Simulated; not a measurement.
# FeSnAg2S4, LDA: a self-consistent calculation at fixed positions

Program: an electronic-structure code (development build), plane waves with its own PAW datasets. The cell is strained, with displaced atoms. It was generated, and needn't be a real material.

## Input

Lengths are in Å, energies in eV and positions fractional. Keys for the starting density, mixing and convergence are left out.

```yaml
crystal:
  lattice:
    - [0.041535, 5.791215, 0.001152]
    - [5.950039, 0.041535, -0.078286]
    - [3.070527, 2.915275, -5.592428]
  atoms:
    - { symbol: Fe, position: [0.001983, 0.004917, 0.989054], spin: 4, spin_axis: [0.00717, 0.99997, 0.0002] }
    - { symbol: Sn, position: [0.497151, 0.49492, 0.999328] }
    - { symbol: Ag, position: [0.246591, 0.745165, 0.495331] }
    - { symbol: Ag, position: [0.761939, 0.243962, 0.494799] }
    - { symbol: S, position: [0.362186, 0.391235, 0.736308] }
    - { symbol: S, position: [0.617331, 0.094304, 0.27579] }
    - { symbol: S, position: [0.890838, 0.868976, 0.735609] }
    - { symbol: S, position: [0.098122, 0.606669, 0.284846] }
kpoints:
  mp_grid: { grid: [4, 4, 3], shift: [0.0, 0.5, 0.5] }
magnetization:
  noncollinear: true
  spin_orbit: false
scf:
  occupations: { method: fermi_dirac }
hamiltonian:
  pseudopotentials: { kind: paw }
  xc: lda
basis:
  ecutwfc: 420
```

## Result

- Free energy: -28693.9681 eV per cell, -3586.7460 eV per atom (its zero depends on the PAW datasets)
- Energy extrapolated to zero smearing: -28693.9034 eV per cell
- Valence electrons: 92
- k-points at the start of the run: 24
- Spin: spinor wavefunctions
- Total spin moment of the cell: about (0.0, 4.0, 0.0) μB

Electrons near each atom are the smooth valence density's integral over a sphere (radii in Å: Fe 1.40, Sn 1.40, Ag 1.40, S 1.32). The spheres may overlap, only waves up to 11 Å⁻¹ are summed, and the values aren't ionic charges. The spin moments are the program's own, under a smooth weight round each atom that overlaps its neighbours', so an atom can show some of a neighbour's spin and they needn't add up to the total.

| Atom | Electrons | Spin moment (x, y, z), μB |
|---|---|---|
| Fe 1 | 14.99 | 0.02, 3.19, 0.00 |
| Sn 2 | 12.14 | 0.00, -0.01, 0.00 |
| Ag 3 | 18.32 | 0.00, 0.05, 0.00 |
| Ag 4 | 18.18 | 0.00, 0.05, 0.00 |
| S 5 | 5.31 | 0.00, 0.07, 0.00 |
| S 6 | 5.29 | 0.00, 0.07, 0.00 |
| S 7 | 5.32 | 0.00, 0.06, 0.00 |
| S 8 | 5.33 | 0.00, 0.06, 0.00 |

Long-wave Fourier components of the smooth valence density, as its integral over the cell times exp(-iG·r), in electrons:

| h k l | d, Å | Re | Im |
|---|---|---|---|
| 0 0 1 | 5.552 | -10.2 | 0.10 |
| 0 1 1 | 5.302 | 2.55 | -0.83 |
| 0 1 0 | 5.186 | 2.66 | -0.05 |
| 1 0 0 | 5.136 | 5.27 | -0.56 |
| 1 0 1 | 5.133 | 1.96 | 0.90 |
| 1 1 1 | 4.179 | -7.18 | -0.09 |
| 1 -1 0 | 4.120 | -7.10 | 2.46 |
| 1 1 2 | 3.369 | 48.0 | -8.83 |
| 1 -1 -1 | 3.339 | 48.1 | -15.3 |
| 1 1 0 | 3.310 | 46.1 | 12.0 |
| 1 -1 1 | 3.279 | 47.9 | 11.8 |
| 0 1 2 | 3.181 | 3.21 | 0.35 |
| 1 0 -1 | 3.120 | 1.07 | -1.09 |
| 1 0 2 | 3.118 | 3.91 | 1.54 |

This state isn't known to be the ground state.
